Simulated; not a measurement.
# KBrC3, r2SCAN: a self-consistent calculation at fixed positions

Program: an electronic-structure code (development build), plane waves with its own PAW datasets. The cell is a known structure type with other elements put in, at an estimated volume. It was generated, and needn't be a real material.

## Input

Lengths are in Å, energies in eV and positions fractional. Keys for the starting density, mixing and convergence are left out.

```yaml
crystal:
  lattice:
    - [4.335011, 0.0, 0.0]
    - [0.302397, 4.324446, 0.0]
    - [0.302397, 0.281987, 4.315251]
  atoms:
    - { symbol: K, position: [0.0, 0.0, 0.0] }
    - { symbol: Br, position: [0.5, 0.5, 0.5] }
    - { symbol: C, position: [0.58, 0.58, 0.125] }
    - { symbol: C, position: [0.125, 0.58, 0.58] }
    - { symbol: C, position: [0.58, 0.125, 0.58] }
kpoints:
  mp_grid: { grid: [4, 4, 4], shift: [0.0, 0.0, 0.0] }
magnetization:
  spin_polarized: false
scf:
  occupations: { method: fermi_dirac, width: 0.0373 }
  lower_state_search: "off"
hamiltonian:
  pseudopotentials: { kind: paw }
  xc: r2scan
basis:
  ecutwfc: 500
```

## Result

- Free energy: -5072.3713 eV per cell, -1014.4743 eV per atom (its zero depends on the PAW datasets)
- Energy extrapolated to zero smearing: -5072.3609 eV per cell
- Valence electrons: 28
- k-points at the start of the run: 13
- Spin: not polarised

Electrons near each atom are the smooth valence density's integral over a sphere (radii in Å: K 1.40, Br 1.40, C 1.06). The spheres may overlap, only waves up to 11 Å⁻¹ are summed, and the values aren't ionic charges.

| Atom | Electrons |
|---|---|
| K 1 | 7.93 |
| Br 2 | 7.90 |
| C 3 | 3.76 |
| C 4 | 3.76 |
| C 5 | 3.76 |

Long-wave Fourier components of the smooth valence density, as its integral over the cell times exp(-iG·r), in electrons:

| h k l | d, Å | Re | Im |
|---|---|---|---|
| 0 0 1 | 4.315 | -0.87 | 0.87 |
| 0 1 0 | 4.315 | -0.87 | 0.87 |
| 1 0 0 | 4.315 | -0.87 | 0.87 |
| 0 1 1 | 3.156 | 8.03 | 2.63 |
| 1 0 1 | 3.156 | 8.03 | 2.63 |
| 1 1 0 | 3.156 | 8.03 | 2.63 |
| 0 1 -1 | 2.957 | 5.36 | 0.00 |
| 1 -1 0 | 2.957 | 5.36 | 0.00 |
| 1 0 -1 | 2.957 | 5.36 | 0.00 |
| 1 1 1 | 2.672 | 1.11 | -5.94 |
| 1 1 -1 | 2.439 | 6.56 | -2.84 |
| 1 -1 1 | 2.439 | 6.56 | -2.84 |
| 1 -1 -1 | 2.439 | 6.56 | 2.84 |
| 0 0 2 | 2.158 | 5.92 | -3.72 |

This state isn't known to be the ground state.
